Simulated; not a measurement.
# NCu3, HSE06: a self-consistent calculation at fixed positions

Program: an electronic-structure code (development build), plane waves with its own PAW datasets. The cell matches entry 1536894 of the Crystallography Open Database, at 0.970 times its volume per atom.

## Input

Lengths are in Å, energies in eV and positions fractional. Keys for the starting density, mixing and convergence are left out.

```yaml
crystal:
  lattice:
    - [3.77568297, 0.0, 0.0]
    - [0.0, 3.77568297, 0.0]
    - [0.0, 0.0, 3.77568297]
  atoms:
    - { symbol: "N", position: [0.0, 0.0, 0.0], spin: 0.0 }
    - { symbol: Cu, position: [0.5, 0.0, 0.0], spin: 1.0 }
    - { symbol: Cu, position: [0.0, 0.5, 0.0], spin: 1.0 }
    - { symbol: Cu, position: [0.0, 0.0, 0.5], spin: 1.0 }
kpoints:
  mp_grid: { grid: [3, 3, 3], shift: [0, 0, 0] }
magnetization:
  spin_polarized: true
scf:
  occupations: { method: fermi_dirac }
hamiltonian:
  pseudopotentials: { kind: paw }
  xc: hse06
basis:
  ecutwfc: 420
```

## Result

The hybrid ran on the mesh above. Its free energy and density were then corrected to a 5×5×5 mesh, by adding the change that a PBE run showed between the two meshes.

- Free energy: -20255.5394 eV per cell, -5063.8849 eV per atom (its zero depends on the PAW datasets)
- Valence electrons: 62
- k-points at the start of the run: 4
- Spin: collinear, with every site's spin moment under 0.01 μB

Electrons near each atom are the smooth valence density's integral over a sphere (radii in Å: N 1.02, Cu 1.40). The spheres may overlap, only waves up to 11 Å⁻¹ are summed, and the values aren't ionic charges.

| Atom | Electrons |
|---|---|
| N 1 | 5.21 |
| Cu 2 | 19.14 |
| Cu 3 | 19.14 |
| Cu 4 | 19.14 |

Long-wave Fourier components of the smooth valence density, as its integral over the cell times exp(-iG·r), in electrons:

| h k l | d, Å | Re | Im |
|---|---|---|---|
| 0 0 1 | 3.776 | 19.8 | 0.00 |
| 0 1 0 | 3.776 | 19.8 | 0.00 |
| 1 0 0 | 3.776 | 19.8 | 0.00 |
| 0 1 1 | 2.670 | -10.7 | 0.00 |
| 0 1 -1 | 2.670 | -10.7 | 0.00 |
| 1 0 1 | 2.670 | -10.7 | 0.00 |
| 1 0 -1 | 2.670 | -10.7 | 0.00 |
| 1 1 0 | 2.670 | -10.7 | 0.00 |
| 1 -1 0 | 2.670 | -10.7 | 0.00 |
| 1 1 1 | 2.180 | -34.2 | 0.00 |
| 1 1 -1 | 2.180 | -34.2 | 0.00 |
| 1 -1 1 | 2.180 | -34.2 | 0.00 |
| 1 -1 -1 | 2.180 | -34.2 | 0.00 |
| 0 0 2 | 1.888 | 34.6 | 0.00 |

This state isn't known to be the ground state.
